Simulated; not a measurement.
# Mn2In4S8, a composed functional: a self-consistent calculation at fixed positions

Program: an electronic-structure code (development build), plane waves with its own PAW datasets. The cell matches entry 9012325 of the Crystallography Open Database, at 1.010 times its volume per atom.

## Input

Lengths are in Å, energies in eV and positions fractional. Keys for the starting density, mixing and convergence are left out.

```yaml
crystal:
  lattice:
    - [0.0, 5.36487689, 5.36487689]
    - [5.36487689, 0.0, 5.36487689]
    - [5.36487689, 5.36487689, 0.0]
  atoms:
    - { symbol: Mn, position: [0.0, 0.0, 0.0] }
    - { symbol: Mn, position: [0.25, 0.25, 0.25] }
    - { symbol: In, position: [0.625, 0.625, 0.625] }
    - { symbol: In, position: [0.125, 0.625, 0.625] }
    - { symbol: In, position: [0.625, 0.625, 0.125] }
    - { symbol: In, position: [0.625, 0.125, 0.625] }
    - { symbol: S, position: [0.384, 0.384, 0.384] }
    - { symbol: S, position: [0.402, 0.866, 0.866] }
    - { symbol: S, position: [0.384, 0.384, 0.848] }
    - { symbol: S, position: [0.866, 0.402, 0.866] }
    - { symbol: S, position: [0.848, 0.384, 0.384] }
    - { symbol: S, position: [0.866, 0.866, 0.866] }
    - { symbol: S, position: [0.384, 0.848, 0.384] }
    - { symbol: S, position: [0.866, 0.866, 0.402] }
kpoints:
  mp_grid: { grid: [3, 3, 3], shift: [0.0, 0.0, 0.0] }
magnetization:
  spin_polarized: false
scf:
  occupations: { method: fermi_dirac, width: 0.011 }
  lower_state_search: "off"
hamiltonian:
  pseudopotentials: { kind: paw }
  xc:
    exchange: { pbe: { weight: 1.0, kappa: 0.694, mu: 0.1157 } }
    correlation: lda
basis:
  ecutwfc: 420
```

## Result

- Free energy: -37209.3773 eV per cell, -2657.8127 eV per atom (its zero depends on the PAW datasets)
- Energy extrapolated to zero smearing: -37209.3726 eV per cell
- Valence electrons: 130
- k-points at the start of the run: 4
- Spin: not polarised

Electrons near each atom are the smooth valence density's integral over a sphere (radii in Å: Mn 1.40, In 1.40, S 1.32). The spheres may overlap, only waves up to 11 Å⁻¹ are summed, and the values aren't ionic charges.

| Atom | Electrons |
|---|---|
| Mn 1 | 14.08 |
| Mn 2 | 14.08 |
| In 3 | 11.52 |
| In 4 | 11.52 |
| In 5 | 11.52 |
| In 6 | 11.52 |
| S 7 | 5.37 |
| S 8 | 5.37 |
| S 9 | 5.37 |
| S 10 | 5.37 |
| S 11 | 5.37 |
| S 12 | 5.37 |
| S 13 | 5.37 |
| S 14 | 5.37 |

Long-wave Fourier components of the smooth valence density, as its integral over the cell times exp(-iG·r), in electrons:

| h k l | d, Å | Re | Im |
|---|---|---|---|
| 0 0 1 | 6.195 | -4.54 | 4.54 |
| 0 1 0 | 6.195 | -4.54 | 4.54 |
| 1 0 0 | 6.195 | -4.54 | 4.54 |
| 1 1 1 | 6.195 | -4.54 | -4.54 |
| 0 1 -1 | 3.793 | 23.6 | 0.00 |
| 1 0 -1 | 3.793 | 23.6 | 0.00 |
| 1 1 2 | 3.793 | 23.6 | 0.00 |
| 1 2 1 | 3.793 | 23.6 | 0.00 |
| 1 -1 0 | 3.793 | 23.6 | 0.00 |
| 2 1 1 | 3.793 | 23.6 | 0.00 |
| 1 1 -1 | 3.235 | 21.7 | -21.7 |
| 1 2 0 | 3.235 | 21.7 | 21.7 |
| 2 1 0 | 3.235 | 21.7 | 21.7 |
| 2 2 1 | 3.235 | 21.7 | -21.7 |

This state isn't known to be the ground state.
